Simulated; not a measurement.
# C4N8Cd4, r2SCAN: a self-consistent calculation at fixed positions

Program: an electronic-structure code (development build), plane waves with its own PAW datasets. The cell is a known structure type with other elements put in, at an estimated volume. It was generated, and needn't be a real material.

## Input

Lengths are in Å, energies in eV and positions fractional. Keys for the starting density, mixing and convergence are left out.

```yaml
crystal:
  lattice:
    - [6.810725, 0.0, 0.0]
    - [0.0, 6.937555, 0.0]
    - [-2.174868, 0.0, 5.071402]
  atoms:
    - { symbol: C, position: [0.2313, 0.1197, 0.4342] }
    - { symbol: C, position: [0.2687, 0.6197, 0.5658] }
    - { symbol: C, position: [0.7687, 0.8803, 0.5658] }
    - { symbol: C, position: [0.7313, 0.3803, 0.4342] }
    - { symbol: "N", position: [0.218, 0.1267, 0.1846] }
    - { symbol: "N", position: [0.282, 0.6267, 0.8154] }
    - { symbol: "N", position: [0.782, 0.8733, 0.8154] }
    - { symbol: "N", position: [0.718, 0.3733, 0.1846] }
    - { symbol: "N", position: [0.2996, 0.122, 0.6536] }
    - { symbol: "N", position: [0.2004, 0.622, 0.3464] }
    - { symbol: "N", position: [0.7004, 0.878, 0.3464] }
    - { symbol: "N", position: [0.7996, 0.378, 0.6536] }
    - { symbol: Cd, position: [0.7578, 0.1338, 0.9949] }
    - { symbol: Cd, position: [0.7422, 0.6338, 0.0051] }
    - { symbol: Cd, position: [0.2422, 0.8662, 0.0051] }
    - { symbol: Cd, position: [0.2578, 0.3662, 0.9949] }
kpoints:
  mp_grid: { grid: [3, 3, 4], shift: [0.5, 0.0, 0.5] }
magnetization:
  spin_polarized: false
scf:
  occupations: { method: fermi_dirac }
  lower_state_search: "off"
hamiltonian:
  pseudopotentials: { kind: paw }
  xc: r2scan
basis:
  ecutwfc: 500
```

## Result

- Free energy: -37152.9884 eV per cell, -2322.0618 eV per atom (its zero depends on the PAW datasets)
- Energy extrapolated to zero smearing: -37152.9884 eV per cell
- Valence electrons: 136
- k-points at the start of the run: 12
- Spin: not polarised

Electrons near each atom are the smooth valence density's integral over a sphere (radii in Å: C 1.06, N 1.02, Cd 1.40). The spheres may overlap, only waves up to 11 Å⁻¹ are summed, and the values aren't ionic charges.

| Atom | Electrons |
|---|---|
| C 1 | 5.31 |
| C 2 | 5.31 |
| C 3 | 5.31 |
| C 4 | 5.31 |
| N 5 | 5.24 |
| N 6 | 5.24 |
| N 7 | 5.24 |
| N 8 | 5.24 |
| N 9 | 5.50 |
| N 10 | 5.50 |
| N 11 | 5.50 |
| N 12 | 5.50 |
| Cd 13 | 18.79 |
| Cd 14 | 18.79 |
| Cd 15 | 18.79 |
| Cd 16 | 18.79 |

Long-wave Fourier components of the smooth valence density, as the integral over the cell of the density times exp(-iG·r), in electrons:

| h k l | d, Å | Re | Im |
|---|---|---|---|
| 0 0 1 | 5.071 | 53.5 | 0.00 |
| 1 1 0 | 4.647 | 1.75 | 0.00 |
| 1 -1 0 | 4.647 | 1.75 | 0.00 |
| 0 1 1 | 4.094 | -2.97 | 0.00 |
| 0 1 -1 | 4.094 | 2.97 | 0.00 |
| 1 1 -1 | 4.071 | 9.91 | 0.00 |
| 1 -1 -1 | 4.071 | 9.91 | 0.00 |
| 0 2 0 | 3.469 | -5.54 | 0.00 |
| 2 0 -1 | 3.309 | -33.4 | 0.00 |
| 2 0 0 | 3.130 | -88.3 | 0.00 |
| 1 2 0 | 3.034 | 18.1 | 0.00 |
| 1 -2 0 | 3.034 | -18.1 | 0.00 |
| 1 1 1 | 3.015 | -0.69 | 0.00 |
| 1 -1 1 | 3.015 | -0.69 | 0.00 |

This state isn't known to be the ground state.
